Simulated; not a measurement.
# HfSnAuSb2Tl2Mn2, PBE: a self-consistent calculation at fixed positions

Program: an electronic-structure code (development build), plane waves with its own PAW datasets. The cell is a stack of two films. It was generated, and needn't be a real material.

## Input

Lengths are in Å, energies in eV and positions fractional. Keys for the starting density, mixing and convergence are left out.

```yaml
crystal:
  lattice:
    - [4.574409, 0.013139, -0.028708]
    - [2.298583, 3.925712, 0.007578]
    - [-0.074713, 0.065909, 12.031317]
  atoms:
    - { symbol: Hf, position: [0.040224, 0.355155, 0.074703] }
    - { symbol: Sn, position: [0.348404, 0.698449, 0.143096] }
    - { symbol: Au, position: [0.71152, 0.002241, 0.223532] }
    - { symbol: Sb, position: [0.940127, 0.76456, 0.40155] }
    - { symbol: Sb, position: [0.283067, 0.087978, 0.726828] }
    - { symbol: Tl, position: [0.322467, 0.058113, 0.484783] }
    - { symbol: Tl, position: [0.59933, 0.433328, 0.801817] }
    - { symbol: Mn, position: [0.648602, 0.401919, 0.568373] }
    - { symbol: Mn, position: [0.973832, 0.760897, 0.886504] }
kpoints:
  mp_grid: { grid: [5, 5, 2], shift: [0.5, 0.0, 0.5] }
magnetization:
  spin_polarized: false
scf:
  occupations: { method: fermi_dirac }
  lower_state_search: "off"
hamiltonian:
  pseudopotentials: { kind: paw }
  xc: pbe
basis:
  ecutwfc: 420
```

## Result

- Free energy: -78540.1301 eV per cell, -8726.6811 eV per atom (its zero depends on the PAW datasets)
- Energy extrapolated to zero smearing: -78539.8627 eV per cell
- Valence electrons: 145
- k-points at the start of the run: 25
- Spin: not polarised

Electrons near each atom are the smooth valence density's integral over a sphere (radii in Å: Hf 1.40, Sn 1.40, Au 1.40, Sb 1.40, Tl 1.40, Mn 1.40). The spheres may overlap, only waves up to 11 Å⁻¹ are summed, and the values aren't ionic charges.

| Atom | Electrons |
|---|---|
| Hf 1 | 23.92 |
| Sn 2 | 12.56 |
| Au 3 | 18.07 |
| Sb 4 | 13.31 |
| Sb 5 | 13.13 |
| Tl 6 | 11.54 |
| Tl 7 | 11.55 |
| Mn 8 | 14.15 |
| Mn 9 | 14.15 |

Long-wave Fourier components of the smooth valence density, as its integral over the cell times exp(-iG·r), in electrons:

| h k l | d, Å | Re | Im |
|---|---|---|---|
| 0 0 1 | 12.030 | 9.47 | -7.93 |
| 0 0 2 | 6.015 | -0.06 | -15.5 |
| 0 0 3 | 4.010 | -30.7 | -17.6 |
| 1 1 0 | 3.961 | -7.61 | 1.61 |
| 1 0 0 | 3.941 | 11.8 | 2.91 |
| 0 1 0 | 3.919 | -0.07 | -3.25 |
| 1 1 -1 | 3.768 | -21.3 | -9.76 |
| 1 0 -1 | 3.763 | 15.4 | 3.52 |
| 1 1 1 | 3.756 | 6.50 | 9.94 |
| 0 1 1 | 3.739 | -4.05 | -7.94 |
| 1 0 1 | 3.727 | 28.4 | -16.9 |
| 0 1 -1 | 3.714 | -22.9 | 10.2 |
| 1 0 -2 | 3.321 | 27.5 | -18.7 |
| 1 1 -2 | 3.316 | 22.6 | -10.9 |

This state isn't known to be the ground state.
